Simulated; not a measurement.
# Se4Tl2Fe2, r2SCAN: a self-consistent calculation at fixed positions

Program: an electronic-structure code (development build), plane waves with its own PAW datasets. The cell matches entry 1524708 of the Crystallography Open Database, at 1.013 times its volume per atom.

## Input

Lengths are in Å, energies in eV and positions fractional. Keys for the starting density, mixing and convergence are left out.

```yaml
crystal:
  lattice:
    - [0.0, 5.51418, 0.0]
    - [6.012867, -2.75709, 0.0]
    - [3.371022, 0.0, -6.296169]
  atoms:
    - { symbol: Se, position: [0.5357, 0.0714, 0.7101] }
    - { symbol: Se, position: [0.4643, 0.9286, 0.2899] }
    - { symbol: Tl, position: [0.1752, 0.3504, 0.3686] }
    - { symbol: Tl, position: [0.8248, 0.6496, 0.6314] }
    - { symbol: Fe, position: [0.2493, 0.0, 0.0] }
    - { symbol: Fe, position: [0.7507, 0.0, 0.0] }
    - { symbol: Se, position: [0.1783, 0.3566, 0.9093] }
    - { symbol: Se, position: [0.8217, 0.6434, 0.0907] }
kpoints:
  mp_grid: { grid: [4, 4, 3], shift: [0.0, 0.0, 0.0] }
magnetization:
  spin_polarized: false
scf:
  occupations: { method: fermi_dirac, width: 0.0115 }
  lower_state_search: "off"
hamiltonian:
  pseudopotentials: { kind: paw }
  xc: r2scan
basis:
  ecutwfc: 500
```

## Result

- Free energy: -53802.3519 eV per cell, -6725.2940 eV per atom (its zero depends on the PAW datasets)
- Energy extrapolated to zero smearing: -53802.3509 eV per cell
- Valence electrons: 122
- k-points at the start of the run: 17
- Spin: not polarised

Electrons near each atom are the smooth valence density's integral over a sphere (radii in Å: Se 1.40, Tl 1.40, Fe 1.40). The spheres may overlap, only waves up to 11 Å⁻¹ are summed, and the values aren't ionic charges.

| Atom | Electrons |
|---|---|
| Se 1 | 15.03 |
| Se 2 | 15.03 |
| Tl 3 | 11.13 |
| Tl 4 | 11.13 |
| Fe 5 | 15.79 |
| Fe 6 | 15.79 |
| Se 7 | 15.02 |
| Se 8 | 15.02 |

Long-wave Fourier components of the smooth valence density, as its integral over the cell times exp(-iG·r), in electrons:

| h k l | d, Å | Re | Im |
|---|---|---|---|
| 0 0 1 | 6.296 | 31.7 | 0.00 |
| 0 1 1 | 5.545 | 27.3 | 0.00 |
| 0 1 0 | 5.301 | 24.0 | 0.00 |
| 1 0 0 | 4.892 | -5.61 | 0.00 |
| 1 -1 0 | 4.892 | -5.61 | 0.00 |
| 1 0 1 | 4.349 | 5.26 | 0.00 |
| 1 -1 -1 | 4.349 | 5.26 | 0.00 |
| 0 1 2 | 3.537 | 25.3 | 0.00 |
| 1 0 -1 | 3.510 | 13.7 | 0.00 |
| 1 -1 1 | 3.510 | 13.7 | 0.00 |
| 0 1 -1 | 3.350 | 2.55 | 0.00 |
| 1 1 1 | 3.232 | -18.9 | 0.00 |
| 1 -2 -1 | 3.232 | -18.9 | 0.00 |
| 0 0 2 | 3.148 | 11.9 | 0.00 |

This state isn't known to be the ground state.
